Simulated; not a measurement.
# Rh3Tl3Y2La, a composed functional: a self-consistent calculation at fixed positions

Program: an electronic-structure code (development build), plane waves with its own PAW datasets. The cell is a crystal's, with a point defect. It was generated, and needn't be a real material.

## Input

Lengths are in Å, energies in eV and positions fractional. Keys for the starting density, mixing and convergence are left out.

```yaml
crystal:
  lattice:
    - [4.037654, 6.812007, -0.01329]
    - [-3.908113, 6.737216, -0.062995]
    - [0.024063, -0.021323, 3.694438]
  atoms:
    - { symbol: Rh, position: [0.997973, 0.996668, 0.505574] }
    - { symbol: Tl, position: [0.239984, 0.756052, 0.011871] }
    - { symbol: Tl, position: [0.748701, 0.018962, 0.009351] }
    - { symbol: Tl, position: [0.986121, 0.258572, 0.002163] }
    - { symbol: Rh, position: [0.337915, 0.324383, 0.996598] }
    - { symbol: Rh, position: [0.674079, 0.654875, 0.001581] }
    - { symbol: "Y", position: [0.580269, 0.426869, 0.508522] }
    - { symbol: "Y", position: [0.42161, 0.000941, 0.525086] }
    - { symbol: La, position: [0.004238, 0.589095, 0.479652] }
kpoints:
  mp_grid: { grid: [3, 3, 5], shift: [0.5, 0.5, 0.0] }
magnetization:
  spin_polarized: false
scf:
  occupations: { method: fermi_dirac }
  lower_state_search: "off"
hamiltonian:
  pseudopotentials: { kind: paw }
  xc: { exchange: { rpw86: 0.22, pbe: 0.78 }, correlation: lyp }
basis:
  ecutwfc: 420
```

## Result

- Free energy: -67543.8167 eV per cell, -7504.8685 eV per atom (its zero depends on the PAW datasets)
- Energy extrapolated to zero smearing: -67543.7187 eV per cell
- Valence electrons: 123
- k-points at the start of the run: 23
- Spin: not polarised

Electrons near each atom are the smooth valence density's integral over a sphere (radii in Å: Rh 1.40, Tl 1.40, Y 1.40, La 1.40). The spheres may overlap, only waves up to 11 Å⁻¹ are summed, and the values aren't ionic charges.

| Atom | Electrons |
|---|---|
| Rh 1 | 16.48 |
| Tl 2 | 11.53 |
| Tl 3 | 11.54 |
| Tl 4 | 11.52 |
| Rh 5 | 16.27 |
| Rh 6 | 16.28 |
| Y 7 | 8.91 |
| Y 8 | 8.88 |
| La 9 | 8.34 |

Long-wave Fourier components of the smooth valence density, as its integral over the cell times exp(-iG·r), in electrons:

| h k l | d, Å | Re | Im |
|---|---|---|---|
| 1 0 0 | 6.911 | 4.71 | 1.65 |
| 0 1 0 | 6.796 | 4.32 | -1.53 |
| 1 1 0 | 6.773 | 6.65 | 0.44 |
| 1 -1 0 | 3.972 | 20.5 | 1.96 |
| 2 1 0 | 3.958 | 25.2 | -3.70 |
| 1 2 0 | 3.894 | 22.1 | 9.47 |
| 0 0 1 | 3.694 | 19.4 | 0.02 |
| 2 0 0 | 3.455 | 3.27 | 1.13 |
| 0 2 0 | 3.398 | 4.22 | -1.11 |
| 2 2 0 | 3.387 | 3.55 | 1.66 |
| 0 1 -1 | 3.269 | -13.7 | -2.81 |
| 1 0 1 | 3.265 | -9.12 | -0.48 |
| 1 1 -1 | 3.259 | -12.2 | 0.07 |
| 1 0 -1 | 3.251 | -10.0 | 2.44 |

This state isn't known to be the ground state.
